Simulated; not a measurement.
# OIH, r2SCAN: a self-consistent calculation at fixed positions

Program: an electronic-structure code (development build), plane waves with its own PAW datasets. The system is an isolated atom, molecule or cluster in a periodic box.

## Input

Lengths are in Å, energies in eV and positions fractional. Keys for the starting density, mixing and convergence are left out.

```yaml
crystal:
  lattice:
    - [10.907799, 0.0, 0.0]
    - [0.0, 10.062412, 0.0]
    - [0.0, 0.0, 10.266936]
  atoms:
    - { symbol: O, position: [0.541823868, 0.492021343, 0.434372571] }
    - { symbol: I, position: [0.408851998, 0.443201447, 0.565627429] }
    - { symbol: H, position: [0.591148002, 0.556798553, 0.469955792] }
kpoints:
  mp_grid: { grid: [1, 1, 1], shift: [0.0, 0.0, 0.0] }
magnetization:
  spin_polarized: false
scf:
  occupations: { method: gaussian, width: 0.0179 }
  lower_state_search: "off"
hamiltonian:
  pseudopotentials: { kind: paw }
  xc: r2scan
basis:
  ecutwfc: 500
```

## Result

- Free energy: -8110.4977 eV per cell, -2703.4992 eV per atom (its zero depends on the PAW datasets)
- Energy extrapolated to zero smearing: -8110.4977 eV per cell
- Valence electrons: 24
- k-points at the start of the run: 1
- Spin: not polarised

Electrons near each atom are the smooth valence density's integral over a sphere (radii in Å: O 0.95, I 1.40, H 0.66). The spheres may overlap, only waves up to 11 Å⁻¹ are summed, and the values aren't ionic charges.

| Atom | Electrons |
|---|---|
| O 1 | 5.81 |
| I 2 | 15.04 |
| H 3 | 1.18 |

Long-wave Fourier components of the smooth valence density, as its integral over the cell times exp(-iG·r), in electrons:

| h k l | d, Å | Re | Im |
|---|---|---|---|
| 1 0 0 | 10.908 | -20.1 | -6.77 |
| 0 0 1 | 10.267 | -21.0 | 3.82 |
| 0 1 0 | 10.062 | -21.8 | -5.65 |
| 1 0 1 | 7.476 | 21.6 | 3.08 |
| 1 0 -1 | 7.476 | 13.7 | 8.66 |
| 1 1 0 | 7.396 | 15.5 | 10.5 |
| 1 -1 0 | 7.396 | 21.2 | 1.27 |
| 0 1 1 | 7.186 | 21.1 | 1.73 |
| 0 1 -1 | 7.186 | 17.1 | 8.12 |
| 1 1 1 | 6.001 | -18.8 | -7.87 |
| 1 1 -1 | 6.001 | -8.30 | -10.3 |
| 1 -1 1 | 6.001 | -20.5 | 2.26 |
| 1 -1 -1 | 6.001 | -16.7 | -4.44 |
| 2 0 0 | 5.454 | 11.1 | 9.46 |

This state isn't known to be the ground state.
